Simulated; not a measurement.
# CeAu2In, revPBE: a self-consistent calculation at fixed positions

Program: an electronic-structure code (development build), plane waves with its own PAW datasets. The cell matches entry 1510379 of the Crystallography Open Database, at 0.995 times its volume per atom.

## Input

Lengths are in Å, energies in eV and positions fractional. Keys for the starting density, mixing and convergence are left out.

```yaml
crystal:
  lattice:
    - [0.0, 3.538864, 3.538864]
    - [3.538864, 0.0, 3.538864]
    - [3.538864, 3.538864, 0.0]
  atoms:
    - { symbol: Ce, position: [0.0, 0.0, 0.0] }
    - { symbol: Au, position: [0.25, 0.25, 0.25] }
    - { symbol: Au, position: [0.75, 0.75, 0.75] }
    - { symbol: In, position: [0.5, 0.5, 0.5] }
kpoints:
  mp_grid: { grid: [5, 5, 5], shift: [0.0, 0.0, 0.0] }
magnetization:
  spin_polarized: false
scf:
  occupations: { method: tetrahedron }
  lower_state_search: "off"
hamiltonian:
  pseudopotentials: { kind: paw }
  xc: revpbe
basis:
  ecutwfc: 420
```

## Result

- Free energy: -38507.6964 eV per cell, -9626.9241 eV per atom (its zero depends on the PAW datasets)
- Valence electrons: 63
- k-points at the start of the run: 10
- Spin: not polarised

Electrons near each atom are the smooth valence density's integral over a sphere (radii in Å: Ce 1.40, Au 1.40, In 1.40). The spheres may overlap, only waves up to 11 Å⁻¹ are summed, and the values aren't ionic charges.

| Atom | Electrons |
|---|---|
| Ce 1 | 9.36 |
| Au 2 | 17.88 |
| Au 3 | 17.88 |
| In 4 | 11.43 |

Long-wave Fourier components of the smooth valence density, as its integral over the cell times exp(-iG·r), in electrons:

| h k l | d, Å | Re | Im |
|---|---|---|---|
| 0 0 1 | 4.086 | -2.55 | 0.00 |
| 0 1 0 | 4.086 | -2.55 | 0.00 |
| 1 0 0 | 4.086 | -2.55 | 0.00 |
| 1 1 1 | 4.086 | -2.55 | 0.00 |
| 0 1 1 | 3.539 | -12.3 | 0.00 |
| 1 0 1 | 3.539 | -12.3 | 0.00 |
| 1 1 0 | 3.539 | -12.3 | 0.00 |
| 0 1 -1 | 2.502 | 28.8 | 0.00 |
| 1 0 -1 | 2.502 | 28.8 | 0.00 |
| 1 1 2 | 2.502 | 28.8 | 0.00 |
| 1 2 1 | 2.502 | 28.8 | 0.00 |
| 1 -1 0 | 2.502 | 28.8 | 0.00 |
| 2 1 1 | 2.502 | 28.8 | 0.00 |
| 1 2 2 | 2.134 | -3.23 | 0.00 |

This state isn't known to be the ground state.
